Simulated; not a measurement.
# CeCo2B2, PBE: a self-consistent calculation at fixed positions

Program: an electronic-structure code (development build), plane waves with its own PAW datasets. The cell is a known structure type with other elements put in, at an estimated volume. It was generated, and needn't be a real material.

## Input

Lengths are in Å, energies in eV and positions fractional. Keys for the starting density, mixing and convergence are left out.

```yaml
crystal:
  lattice:
    - [0.0, 3.609352, 0.0]
    - [3.609352, 0.0, 0.0]
    - [1.804676, 1.804676, -4.823842]
  atoms:
    - { symbol: Ce, position: [0.0, 0.0, 0.0] }
    - { symbol: Co, position: [0.75, 0.25, 0.5] }
    - { symbol: Co, position: [0.25, 0.75, 0.5] }
    - { symbol: B, position: [0.375, 0.375, 0.25] }
    - { symbol: B, position: [0.625, 0.625, 0.75] }
kpoints:
  mp_grid: { grid: [5, 5, 4], shift: [0.5, 0.5, 0.0] }
magnetization:
  spin_polarized: false
scf:
  occupations: { method: fermi_dirac }
  lower_state_search: "off"
hamiltonian:
  pseudopotentials: { kind: paw }
  xc: pbe
basis:
  ecutwfc: 420
```

## Result

- Free energy: -17141.6620 eV per cell, -3428.3324 eV per atom (its zero depends on the PAW datasets)
- Energy extrapolated to zero smearing: -17141.5816 eV per cell
- Valence electrons: 52
- k-points at the start of the run: 33
- Spin: not polarised

Electrons near each atom are the smooth valence density's integral over a sphere (radii in Å: Ce 1.40, Co 1.39, B 1.15). The spheres may overlap, only waves up to 11 Å⁻¹ are summed, and the values aren't ionic charges.

| Atom | Electrons |
|---|---|
| Ce 1 | 9.43 |
| Co 2 | 17.08 |
| Co 3 | 17.08 |
| B 4 | 2.74 |
| B 5 | 2.74 |

Long-wave Fourier components of the smooth valence density, as its integral over the cell times exp(-iG·r), in electrons:

| h k l | d, Å | Re | Im |
|---|---|---|---|
| 0 0 1 | 4.824 | -22.0 | 0.00 |
| 0 1 0 | 3.381 | 3.21 | 0.00 |
| 0 1 1 | 3.381 | 3.21 | 0.00 |
| 1 0 0 | 3.381 | 3.21 | 0.00 |
| 1 0 1 | 3.381 | 3.21 | 0.00 |
| 1 1 1 | 2.552 | -17.7 | 0.00 |
| 1 -1 0 | 2.552 | -17.7 | 0.00 |
| 0 0 2 | 2.412 | 23.0 | 0.00 |
| 0 1 2 | 2.401 | 4.00 | 0.00 |
| 0 1 -1 | 2.401 | 4.00 | 0.00 |
| 1 0 2 | 2.401 | 4.00 | 0.00 |
| 1 0 -1 | 2.401 | 4.00 | 0.00 |
| 1 1 0 | 2.256 | 23.3 | 0.00 |
| 1 1 2 | 2.256 | 23.3 | 0.00 |

This state isn't known to be the ground state.
